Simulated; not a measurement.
# Ge2Tb2Ti2, PBE: a self-consistent calculation at fixed positions

Program: an electronic-structure code (development build), plane waves with its own PAW datasets. The cell is strained, with displaced atoms. It was generated, and needn't be a real material.

## Input

Lengths are in Å, energies in eV and positions fractional. Keys for the starting density, mixing and convergence are left out.

```yaml
crystal:
  lattice:
    - [4.195341, 6.6e-05, -0.000434]
    - [6.6e-05, 4.196859, -4.1e-05]
    - [-0.00082, -7.7e-05, 7.930731]
  atoms:
    - { symbol: Ge, position: [0.241522, 0.297379, 0.293971] }
    - { symbol: Ge, position: [0.708919, 0.808155, 0.772333] }
    - { symbol: Tb, position: [0.27892, 0.291038, 0.679836] }
    - { symbol: Tb, position: [0.696541, 0.765295, 0.332892] }
    - { symbol: Ti, position: [0.704895, 0.307575, 0.000273] }
    - { symbol: Ti, position: [0.219914, 0.737721, 0.013671] }
kpoints:
  mp_grid: { grid: [4, 4, 3], shift: [0.5, 0.5, 0.0] }
magnetization:
  spin_polarized: false
scf:
  occupations: { method: fermi_dirac }
  lower_state_search: "off"
hamiltonian:
  pseudopotentials: { kind: paw }
  xc: pbe
basis:
  ecutwfc: 420
```

## Result

- Free energy: -33469.4511 eV per cell, -5578.2418 eV per atom (its zero depends on the PAW datasets)
- Energy extrapolated to zero smearing: -33468.5801 eV per cell
- Valence electrons: 90
- k-points at the start of the run: 24
- Spin: not polarised

Electrons near each atom are the smooth valence density's integral over a sphere (radii in Å: Ge 1.40, Tb 1.40, Ti 1.40). The spheres may overlap, only waves up to 11 Å⁻¹ are summed, and the values aren't ionic charges.

| Atom | Electrons |
|---|---|
| Ge 1 | 13.01 |
| Ge 2 | 13.08 |
| Tb 3 | 16.87 |
| Tb 4 | 16.88 |
| Ti 5 | 10.76 |
| Ti 6 | 10.72 |

Long-wave Fourier components of the smooth valence density, as its integral over the cell times exp(-iG·r), in electrons:

| h k l | d, Å | Re | Im |
|---|---|---|---|
| 0 0 1 | 7.931 | 4.22 | 0.04 |
| 0 1 0 | 4.197 | -5.52 | 0.70 |
| 1 0 0 | 4.195 | -10.5 | -1.16 |
| 0 0 2 | 3.965 | -18.8 | 8.80 |
| 0 1 -1 | 3.709 | -5.53 | 0.85 |
| 0 1 1 | 3.709 | 2.59 | 6.40 |
| 1 0 -1 | 3.709 | 0.47 | 5.39 |
| 1 0 1 | 3.708 | 3.31 | 1.80 |
| 1 1 0 | 2.967 | -26.5 | 6.88 |
| 1 -1 0 | 2.967 | 26.0 | 9.56 |
| 0 1 -2 | 2.882 | 11.9 | -1.95 |
| 0 1 2 | 2.882 | -17.2 | 3.50 |
| 1 0 -2 | 2.882 | 20.8 | 3.07 |
| 1 0 2 | 2.881 | -11.9 | -1.40 |

This state isn't known to be the ground state.
